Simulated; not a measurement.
# Zn4YbAs2, PBE: a self-consistent calculation at fixed positions

Program: an electronic-structure code (development build), plane waves with its own PAW datasets. The cell is a crystal's, with a point defect. It was generated, and needn't be a real material.

## Input

Lengths are in Å, energies in eV and positions fractional. Keys for the starting density, mixing and convergence are left out.

```yaml
crystal:
  lattice:
    - [4.268273, -0.037004, -0.012157]
    - [-2.166183, 3.633312, 0.008048]
    - [-2.167249, 1.227635, 7.820684]
  atoms:
    - { symbol: Zn, position: [0.462813, 0.612067, 0.311892] }
    - { symbol: Zn, position: [0.557607, 0.407334, 0.692786] }
    - { symbol: Zn, position: [0.152008, 0.88312, 0.452724] }
    - { symbol: Zn, position: [0.795179, 0.157017, 0.547533] }
    - { symbol: Yb, position: [0.95146, 0.906195, 0.997253] }
    - { symbol: As, position: [0.240915, 0.764094, 0.731387] }
    - { symbol: As, position: [0.714584, 0.242075, 0.264173] }
kpoints:
  mp_grid: { grid: [5, 5, 3], shift: [0.0, 0.5, 0.5] }
magnetization:
  spin_polarized: false
scf:
  occupations: { method: fermi_dirac }
  lower_state_search: "off"
hamiltonian:
  pseudopotentials: { kind: paw }
  xc: pbe
basis:
  ecutwfc: 420
```

## Result

- Free energy: -36781.8772 eV per cell, -5254.5539 eV per atom (its zero depends on the PAW datasets)
- Energy extrapolated to zero smearing: -36781.8193 eV per cell
- Valence electrons: 102
- k-points at the start of the run: 38
- Spin: not polarised

Electrons near each atom are the smooth valence density's integral over a sphere (radii in Å: Zn 1.40, Yb 1.40, As 1.40). The spheres may overlap, only waves up to 11 Å⁻¹ are summed, and the values aren't ionic charges.

| Atom | Electrons |
|---|---|
| Zn 1 | 11.63 |
| Zn 2 | 11.63 |
| Zn 3 | 11.81 |
| Zn 4 | 11.78 |
| Yb 5 | 22.01 |
| As 6 | 14.48 |
| As 7 | 14.42 |

Long-wave Fourier components of the smooth valence density, as its integral over the cell times exp(-iG·r), in electrons:

| h k l | d, Å | Re | Im |
|---|---|---|---|
| 0 0 1 | 7.814 | -10.3 | 0.49 |
| 0 0 2 | 3.907 | -2.29 | 0.39 |
| 1 -1 -1 | 3.661 | 13.5 | -1.76 |
| 1 0 0 | 3.601 | 5.66 | 7.66 |
| 0 1 0 | 3.572 | 13.7 | 9.39 |
| 1 -1 0 | 3.526 | -0.91 | -10.7 |
| 1 0 -1 | 3.487 | 4.19 | 1.33 |
| 0 1 1 | 3.455 | 0.83 | 10.0 |
| 1 -1 -2 | 3.139 | 24.1 | -6.85 |
| 1 0 1 | 3.090 | 26.0 | 6.42 |
| 0 1 -1 | 3.075 | 15.3 | 10.4 |
| 1 -1 1 | 2.898 | 27.9 | -3.57 |
| 1 0 -2 | 2.885 | 26.9 | 4.24 |
| 0 1 2 | 2.864 | 20.4 | 8.87 |

This state isn't known to be the ground state.
